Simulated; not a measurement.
# TaCrF6, PBE with spin-orbit coupling: a self-consistent calculation at fixed positions

Program: an electronic-structure code (development build), plane waves with its own PAW datasets. The cell is a known structure type with other elements put in, then strained and with its atoms displaced. It was generated, and needn't be a real material.

## Input

Lengths are in Å, energies in eV and positions fractional. Keys for the starting density, mixing and convergence are left out.

```yaml
crystal:
  lattice:
    - [2.367505, 4.248097, 0.059353]
    - [-2.378025, 4.25417, -0.096889]
    - [0.146121, -2.85387, 4.498171]
  atoms:
    - { symbol: Ta, position: [0.492261, 0.509871, 0.504453] }
    - { symbol: Cr, position: [0.996683, 0.001456, 0.012338], spin: 3, spin_axis: [0.02742, -0.53552, 0.84407] }
    - { symbol: F, position: [0.225868, 0.622132, 0.767961] }
    - { symbol: F, position: [0.920183, 0.219735, 0.774834] }
    - { symbol: F, position: [0.628268, 0.924803, 0.770586] }
    - { symbol: F, position: [0.779763, 0.373987, 0.22375] }
    - { symbol: F, position: [0.084676, 0.773965, 0.224245] }
    - { symbol: F, position: [0.374681, 0.07839, 0.242711] }
kpoints:
  mp_grid: { grid: [5, 5, 4], shift: [0.5, 0.5, 0.0] }
magnetization:
  noncollinear: true
  spin_orbit: true
scf:
  occupations: { method: fermi_dirac }
hamiltonian:
  pseudopotentials: { kind: paw_fr }
  xc: pbe
basis:
  ecutwfc: 420
```

## Result

- Free energy: -18184.1232 eV per cell, -2273.0154 eV per atom (its zero depends on the PAW datasets)
- Energy extrapolated to zero smearing: -18184.0588 eV per cell
- Valence electrons: 69
- k-points at the start of the run: 100
- Spin: spinor wavefunctions
- Total spin moment of the cell: about (0.8, -1.1, 0.1) μB

Electrons near each atom are the smooth valence density's integral over a sphere (radii in Å: Ta 1.40, Cr 1.40, F 0.96). The spheres may overlap, only waves up to 11 Å⁻¹ are summed, and the values aren't ionic charges. The spin moments are the program's own, under a smooth weight round each atom that overlaps its neighbours', so an atom can show some of a neighbour's spin and they needn't add up to the total.

| Atom | Electrons | Spin moment (x, y, z), μB |
|---|---|---|
| Ta 1 | 11.31 | 0.10, 0.97, 0.33 |
| Cr 2 | 16.74 | 0.56, -2.23, -0.35 |
| F 3 | 6.85 | 0.07, -0.16, -0.01 |
| F 4 | 6.78 | 0.06, -0.12, 0.00 |
| F 5 | 6.81 | 0.07, -0.15, -0.01 |
| F 6 | 6.90 | 0.10, -0.30, -0.04 |
| F 7 | 6.83 | 0.08, -0.19, -0.01 |
| F 8 | 6.80 | 0.06, -0.13, -0.01 |

Long-wave Fourier components of the smooth valence density, as its integral over the cell times exp(-iG·r), in electrons:

| h k l | d, Å | Re | Im |
|---|---|---|---|
| 0 0 1 | 4.478 | 6.98 | -0.58 |
| 1 1 -1 | 4.063 | 7.80 | 0.52 |
| 1 0 0 | 4.011 | 6.54 | -0.31 |
| 0 1 0 | 3.893 | 6.60 | 0.22 |
| 0 1 -1 | 3.626 | 20.3 | 0.36 |
| 1 1 0 | 3.578 | 21.0 | 0.22 |
| 1 0 -1 | 3.442 | 21.2 | 2.14 |
| 1 0 1 | 2.676 | 13.1 | 0.17 |
| 1 1 -2 | 2.647 | 12.3 | 2.52 |
| 0 1 1 | 2.535 | 11.8 | -1.08 |
| 1 2 -1 | 2.434 | -0.47 | 0.26 |
| 2 1 -1 | 2.430 | 0.03 | 1.27 |
| 1 -1 0 | 2.369 | -0.83 | 1.11 |
| 0 1 -2 | 2.320 | -0.60 | 0.24 |

This state isn't known to be the ground state.
